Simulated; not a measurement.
# Al2F2O8, r2SCAN: a self-consistent calculation at fixed positions

Program: an electronic-structure code (development build), plane waves with its own PAW datasets. The cell is a known structure type with other elements put in, then strained and with its atoms displaced. It was generated, and needn't be a real material.

## Input

Lengths are in Å, energies in eV and positions fractional. Keys for the starting density, mixing and convergence are left out.

```yaml
crystal:
  lattice:
    - [4.422129, 2.776741, 0.001767]
    - [4.42542, -2.781972, -0.0001]
    - [0.176185, -0.00159, -4.426633]
  atoms:
    - { symbol: Al, position: [0.268571, 0.265575, 0.507928] }
    - { symbol: Al, position: [0.728621, 0.75277, 0.459563] }
    - { symbol: F, position: [0.756798, 0.251884, 0.030205] }
    - { symbol: F, position: [0.254039, 0.753123, 0.999828] }
    - { symbol: O, position: [0.388955, 0.886564, 0.691243] }
    - { symbol: O, position: [0.078911, 0.633639, 0.296605] }
    - { symbol: O, position: [0.58478, 0.106929, 0.308356] }
    - { symbol: O, position: [0.904645, 0.379782, 0.661291] }
    - { symbol: O, position: [0.107488, 0.100589, 0.190523] }
    - { symbol: O, position: [0.920162, 0.872933, 0.764056] }
    - { symbol: O, position: [0.417065, 0.399751, 0.811437] }
    - { symbol: O, position: [0.611635, 0.590493, 0.203578] }
kpoints:
  mp_grid: { grid: [4, 4, 4], shift: [0.5, 0.0, 0.0] }
magnetization:
  spin_polarized: false
scf:
  occupations: { method: fermi_dirac }
  lower_state_search: "off"
hamiltonian:
  pseudopotentials: { kind: paw }
  xc: r2scan
basis:
  ecutwfc: 500
```

## Result

- Free energy: -7217.6199 eV per cell, -601.4683 eV per atom (its zero depends on the PAW datasets)
- Energy extrapolated to zero smearing: -7217.4780 eV per cell
- Valence electrons: 68
- k-points at the start of the run: 32
- Spin: not polarised

Electrons near each atom are the smooth valence density's integral over a sphere (radii in Å: Al 1.40, F 0.96, O 0.95). The spheres may overlap, only waves up to 11 Å⁻¹ are summed, and the values aren't ionic charges.

| Atom | Electrons |
|---|---|
| Al 1 | 4.04 |
| Al 2 | 4.64 |
| F 3 | 6.43 |
| F 4 | 6.44 |
| O 5 | 5.53 |
| O 6 | 5.56 |
| O 7 | 5.69 |
| O 8 | 5.52 |
| O 9 | 5.30 |
| O 10 | 5.30 |
| O 11 | 5.39 |
| O 12 | 5.47 |

Long-wave Fourier components of the smooth valence density, as its integral over the cell times exp(-iG·r), in electrons:

| h k l | d, Å | Re | Im |
|---|---|---|---|
| 0 1 0 | 4.708 | -0.09 | 0.87 |
| 1 0 0 | 4.703 | 0.24 | -0.14 |
| 0 0 1 | 4.427 | 7.10 | -1.76 |
| 1 1 0 | 4.420 | 10.8 | -0.97 |
| 0 1 1 | 3.260 | -1.88 | -0.30 |
| 1 0 1 | 3.257 | 0.88 | -1.29 |
| 1 1 1 | 3.192 | 14.7 | 0.43 |
| 1 0 -1 | 3.191 | -3.02 | -1.58 |
| 0 1 -1 | 3.191 | 0.49 | -0.29 |
| 1 1 -1 | 3.068 | 14.3 | -0.96 |
| 1 -1 0 | 2.779 | -9.19 | -3.43 |
| 1 2 0 | 2.605 | -2.37 | 0.27 |
| 2 1 0 | 2.602 | -0.43 | -0.47 |
| 1 -1 -1 | 2.355 | 1.89 | -1.03 |

This state isn't known to be the ground state.
